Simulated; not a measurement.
# Sb2SnTe4, revPBE: a self-consistent calculation at fixed positions

Program: an electronic-structure code (development build), plane waves with its own PAW datasets. The cell is a crystal's, with a point defect. It was generated, and needn't be a real material.

## Input

Lengths are in Å, energies in eV and positions fractional. Keys for the starting density, mixing and convergence are left out.

```yaml
crystal:
  lattice:
    - [4.37911, 0.054956, -0.014072]
    - [-2.141962, 3.753662, -0.027868]
    - [-2.219074, 1.102918, 13.86154]
  atoms:
    - { symbol: Sb, position: [0.412532, 0.537118, 0.299216] }
    - { symbol: Sb, position: [0.559413, 0.421889, 0.69788] }
    - { symbol: Sn, position: [0.143443, 0.853994, 0.437998] }
    - { symbol: Te, position: [0.830912, 0.123574, 0.559198] }
    - { symbol: Te, position: [0.987934, 0.984551, 0.00177] }
    - { symbol: Te, position: [0.289049, 0.705043, 0.852364] }
    - { symbol: Te, position: [0.718313, 0.268055, 0.147627] }
kpoints:
  mp_grid: { grid: [5, 5, 2], shift: [0.0, 0.0, 0.0] }
magnetization:
  spin_polarized: false
scf:
  occupations: { method: fermi_dirac, width: 0.0207 }
  lower_state_search: "off"
hamiltonian:
  pseudopotentials: { kind: paw }
  xc: revpbe
basis:
  ecutwfc: 420
```

## Result

- Free energy: -46956.2738 eV per cell, -6708.0391 eV per atom (its zero depends on the PAW datasets)
- Energy extrapolated to zero smearing: -46956.2694 eV per cell
- Valence electrons: 108
- k-points at the start of the run: 26
- Spin: not polarised

Electrons near each atom are the smooth valence density's integral over a sphere (radii in Å: Sb 1.40, Sn 1.40, Te 1.40). The spheres may overlap, only waves up to 11 Å⁻¹ are summed, and the values aren't ionic charges.

| Atom | Electrons |
|---|---|
| Sb 1 | 12.94 |
| Sb 2 | 12.86 |
| Sn 3 | 12.13 |
| Te 4 | 14.07 |
| Te 5 | 13.91 |
| Te 6 | 13.92 |
| Te 7 | 13.88 |

Long-wave Fourier components of the smooth valence density, as its integral over the cell times exp(-iG·r), in electrons:

| h k l | d, Å | Re | Im |
|---|---|---|---|
| 0 0 1 | 13.864 | -1.94 | 0.23 |
| 0 0 2 | 6.932 | 4.06 | -1.58 |
| 0 0 3 | 4.621 | -1.54 | 1.38 |
| 1 0 0 | 3.809 | -1.01 | 1.46 |
| 1 0 -1 | 3.777 | 1.22 | 0.76 |
| 0 1 0 | 3.771 | 1.17 | -1.92 |
| 1 -1 -1 | 3.732 | -0.31 | 0.18 |
| 0 1 1 | 3.707 | -2.95 | 1.93 |
| 1 -1 0 | 3.691 | -0.21 | 2.75 |
| 1 0 1 | 3.577 | 5.32 | -2.17 |
| 0 1 -1 | 3.574 | 6.08 | 1.79 |
| 1 -1 -2 | 3.522 | 5.16 | -0.46 |
| 1 0 -2 | 3.499 | -2.42 | 3.35 |
| 0 0 4 | 3.466 | -0.43 | -1.75 |

This state isn't known to be the ground state.
